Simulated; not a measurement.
# Ba4W2Ni2O12, PBE +U: a self-consistent calculation at fixed positions

Program: an electronic-structure code (development build), plane waves with its own PAW datasets. The cell matches entry 1541639 of the Crystallography Open Database, at 1.000 times its volume per atom.

## Input

Lengths are in Å, energies in eV and positions fractional. Keys for the starting density, mixing and convergence are left out.

```yaml
crystal:
  lattice:
    - [4.0319208, 4.0319208, 8.0638416]
    - [8.0638416, 4.0319208, 4.0319208]
    - [4.0319208, 8.0638416, 4.0319208]
  atoms:
    - { symbol: Ba, position: [0.125, 0.125, 0.125] }
    - { symbol: Ba, position: [0.625, 0.625, 0.625] }
    - { symbol: Ba, position: [0.375, 0.375, 0.375] }
    - { symbol: Ba, position: [0.875, 0.875, 0.875] }
    - { symbol: W, position: [0.0, 0.0, 0.0] }
    - { symbol: W, position: [0.5, 0.5, 0.5] }
    - { symbol: Ni, position: [0.25, 0.25, 0.25] }
    - { symbol: Ni, position: [0.75, 0.75, 0.75] }
    - { symbol: O, position: [0.3765, 0.8705, 0.3765] }
    - { symbol: O, position: [0.8765, 0.3705, 0.8765] }
    - { symbol: O, position: [0.3765, 0.3765, 0.8705] }
    - { symbol: O, position: [0.8765, 0.8765, 0.3705] }
    - { symbol: O, position: [0.1235, 0.6295, 0.1235] }
    - { symbol: O, position: [0.6235, 0.1295, 0.6235] }
    - { symbol: O, position: [0.1235, 0.1235, 0.6295] }
    - { symbol: O, position: [0.6235, 0.6235, 0.1295] }
    - { symbol: O, position: [0.3705, 0.8765, 0.8765] }
    - { symbol: O, position: [0.8705, 0.3765, 0.3765] }
    - { symbol: O, position: [0.1295, 0.6235, 0.6235] }
    - { symbol: O, position: [0.6295, 0.1235, 0.1235] }
kpoints:
  mp_grid: { grid: [4, 4, 4], shift: [0.0, 0.0, 0.0] }
magnetization:
  spin_polarized: true
scf:
  occupations: { method: fermi_dirac }
hamiltonian:
  pseudopotentials: { kind: paw }
  xc: pbe
  hubbard:
    projectors: all-electron-ortho-atomic
    sites:
      - { species: Ni, l: d, u_eff: 3.69 }
      - { species: W, l: d, u_eff: 1.64 }
basis:
  ecutwfc: 420
```

## Result

- Free energy: -63066.7171 eV per cell, -3153.3359 eV per atom (its zero depends on the PAW datasets)
- Energy extrapolated to zero smearing: -63066.7171 eV per cell
- Valence electrons: 176
- k-points at the start of the run: 36 (the crystal's symmetry wasn't imposed)
- Spin: collinear
- Total spin moment of the cell: about 0.0 μB

Electrons near each atom are the smooth valence density's integral over a sphere (radii in Å: Ba 1.40, W 1.40, Ni 1.38, O 0.95). The spheres may overlap, only waves up to 11 Å⁻¹ are summed, and the values aren't ionic charges. The spin moments are the program's own, from other spheres that don't overlap.

| Atom | Electrons | Spin moment, μB |
|---|---|---|
| Ba 1 | 7.40 | 0.00 |
| Ba 2 | 7.40 | 0.00 |
| Ba 3 | 7.40 | 0.00 |
| Ba 4 | 7.40 | 0.00 |
| W 5 | 12.91 | 0.00 |
| W 6 | 12.91 | 0.00 |
| Ni 7 | 17.72 | -1.65 |
| Ni 8 | 17.72 | 1.65 |
| O 9 | 5.71 | -0.03 |
| O 10 | 5.71 | 0.03 |
| O 11 | 5.71 | -0.03 |
| O 12 | 5.71 | 0.03 |
| O 13 | 5.71 | -0.03 |
| O 14 | 5.71 | 0.03 |
| O 15 | 5.71 | -0.03 |
| O 16 | 5.71 | 0.03 |
| O 17 | 5.71 | 0.03 |
| O 18 | 5.71 | -0.03 |
| O 19 | 5.71 | 0.03 |
| O 20 | 5.71 | -0.03 |

Long-wave Fourier components of the smooth valence density, as its integral over the cell times exp(-iG·r), in electrons:

| h k l | d, Å | Re | Im |
|---|---|---|---|
| 1 0 1 | 4.656 | -9.79 | 0.00 |
| 0 1 1 | 4.656 | -9.79 | 0.00 |
| 1 1 0 | 4.656 | -9.79 | 0.00 |
| 2 2 2 | 4.656 | -9.79 | 0.00 |
| 1 1 2 | 4.032 | 48.0 | 0.00 |
| 2 1 1 | 4.032 | 48.0 | 0.00 |
| 1 2 1 | 4.032 | 48.0 | 0.00 |
| 0 1 -1 | 2.851 | 34.6 | 0.00 |
| 1 0 -1 | 2.851 | 34.6 | 0.00 |
| 1 -1 0 | 2.851 | 34.6 | 0.00 |
| 3 2 3 | 2.851 | 34.6 | 0.00 |
| 2 3 3 | 2.851 | 34.6 | 0.00 |
| 3 3 2 | 2.851 | 34.6 | 0.00 |
| 0 0 2 | 2.431 | -13.5 | 0.00 |

This state isn't known to be the ground state.
